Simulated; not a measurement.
# Pd3Tl3Dy3, r2SCAN: a self-consistent calculation at fixed positions

Program: an electronic-structure code (development build), plane waves with its own PAW datasets. The cell is a slab in vacuum. It was generated, and needn't be a real material.

## Input

Lengths are in Å, energies in eV and positions fractional. Keys for the starting density, mixing and convergence are left out.

```yaml
crystal:
  lattice:
    - [13.43089, 0.0, 0.0]
    - [0.000171, -3.745091, 0.0]
    - [0.0, 0.0, 19.82550518]
  atoms:
    - { symbol: Pd, position: [0.14076, 0.516881, 0.45413143] }
    - { symbol: Pd, position: [0.47944, 0.032355, 0.45736673] }
    - { symbol: Pd, position: [0.817525, 0.031053, 0.44779533] }
    - { symbol: Tl, position: [0.283462, 0.958867, 0.49979959] }
    - { symbol: Tl, position: [0.660868, 0.989476, 0.54320644] }
    - { symbol: Tl, position: [0.006756, 0.013248, 0.5069739] }
    - { symbol: Dy, position: [0.431261, 0.561136, 0.57125935] }
    - { symbol: Dy, position: [0.63909, 0.448345, 0.42874065] }
    - { symbol: Dy, position: [0.868006, 0.452719, 0.56328079] }
kpoints:
  mp_grid: { grid: [2, 5, 1], shift: [0.0, 0.5, 0.0] }
magnetization:
  spin_polarized: false
scf:
  occupations: { method: fermi_dirac }
hamiltonian:
  pseudopotentials: { kind: paw }
  xc: r2scan
efield:
  axis: 3
  dipole_correction: true
  amplitude: 0.002
basis:
  ecutwfc: 500
```

## Result

- Free energy: -87171.0547 eV per cell, -9685.6727 eV per atom (its zero depends on the PAW datasets)
- Energy extrapolated to zero smearing: -87170.5025 eV per cell
- Valence electrons: 153
- k-points at the start of the run: 6
- Spin: not polarised

Electrons near each atom are the smooth valence density's integral over a sphere (radii in Å: Pd 1.40, Tl 1.40, Dy 1.40). The spheres may overlap, only waves up to 11 Å⁻¹ are summed, and the values aren't ionic charges.

| Atom | Electrons |
|---|---|
| Pd 1 | 17.15 |
| Pd 2 | 17.31 |
| Pd 3 | 17.26 |
| Tl 4 | 11.38 |
| Tl 5 | 11.43 |
| Tl 6 | 11.45 |
| Dy 7 | 17.83 |
| Dy 8 | 17.90 |
| Dy 9 | 17.90 |

Long-wave Fourier components of the smooth valence density, as the integral over the cell of the density times exp(-iG·r), in electrons:

| h k l | d, Å | Re | Im |
|---|---|---|---|
| 0 0 1 | 19.826 | -143 | -3.98 |
| 1 0 0 | 13.431 | -12.7 | 18.9 |
| 1 0 1 | 11.120 | 12.8 | -15.8 |
| 1 0 -1 | 11.120 | 8.48 | -17.1 |
| 0 0 2 | 9.913 | 115 | 7.99 |
| 1 0 2 | 7.976 | -8.50 | 8.23 |
| 1 0 -2 | 7.976 | -1.95 | 10.8 |
| 2 0 0 | 6.715 | 4.61 | 7.50 |
| 0 0 3 | 6.609 | -76.1 | -11.8 |
| 2 0 1 | 6.361 | -20.7 | -1.76 |
| 2 0 -1 | 6.361 | 12.2 | -11.7 |
| 1 0 3 | 5.930 | 0.88 | 1.73 |
| 1 0 -3 | 5.930 | -4.56 | -1.99 |
| 2 0 2 | 5.560 | 32.0 | -3.96 |

This state isn't known to be the ground state. Spin polarisation was switched off, and a magnetic state may lie much lower.
